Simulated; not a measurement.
# PrP, PBE: a self-consistent calculation at fixed positions

Program: an electronic-structure code (development build), plane waves with its own PAW datasets. The cell is a known structure type with other elements put in, then strained and with its atoms displaced. It was generated, and needn't be a real material.

## Input

Lengths are in Å, energies in eV and positions fractional. Keys for the starting density, mixing and convergence are left out.

```yaml
crystal:
  lattice:
    - [-0.002614, 2.961676, 2.957742]
    - [2.959023, -0.001122, 2.95625]
    - [2.957277, 2.958438, 0.000623]
  atoms:
    - { symbol: Pr, position: [0.970781, 0.000819, 0.992586] }
    - { symbol: P, position: [0.495013, 0.546719, 0.464414] }
kpoints:
  mp_grid: { grid: [5, 5, 5], shift: [0.5, 0.0, 0.0] }
magnetization:
  spin_polarized: false
scf:
  occupations: { method: fermi_dirac }
  lower_state_search: "off"
hamiltonian:
  pseudopotentials: { kind: paw }
  xc: pbe
basis:
  ecutwfc: 420
```

## Result

- Free energy: -7692.6987 eV per cell, -3846.3493 eV per atom (its zero depends on the PAW datasets)
- Energy extrapolated to zero smearing: -7692.4730 eV per cell
- Valence electrons: 18
- k-points at the start of the run: 63
- Spin: not polarised

Electrons near each atom are the smooth valence density's integral over a sphere (radii in Å: Pr 1.40, P 1.39). The spheres may overlap, only waves up to 11 Å⁻¹ are summed, and the values aren't ionic charges.

| Atom | Electrons |
|---|---|
| Pr 1 | 10.38 |
| P 2 | 4.54 |

Long-wave Fourier components of the smooth valence density, as its integral over the cell times exp(-iG·r), in electrons:

| h k l | d, Å | Re | Im |
|---|---|---|---|
| 1 0 0 | 3.420 | 4.11 | 1.14 |
| 0 1 0 | 3.417 | 4.32 | 0.67 |
| 1 1 1 | 3.416 | 4.05 | 1.58 |
| 0 0 1 | 3.414 | 4.27 | -0.23 |
| 1 0 1 | 2.961 | 7.02 | 1.69 |
| 0 1 1 | 2.959 | 7.21 | 0.09 |
| 1 1 0 | 2.957 | 7.04 | 0.48 |
| 1 -1 0 | 2.095 | 3.11 | 0.66 |
| 2 1 1 | 2.093 | 2.93 | 1.08 |
| 1 0 -1 | 2.092 | 3.12 | 0.29 |
| 1 1 2 | 2.091 | 3.06 | 0.81 |
| 1 2 1 | 2.091 | 3.06 | 0.46 |
| 0 1 -1 | 2.091 | 3.09 | -0.35 |
| 2 0 1 | 1.786 | 1.49 | 0.67 |

This state isn't known to be the ground state.
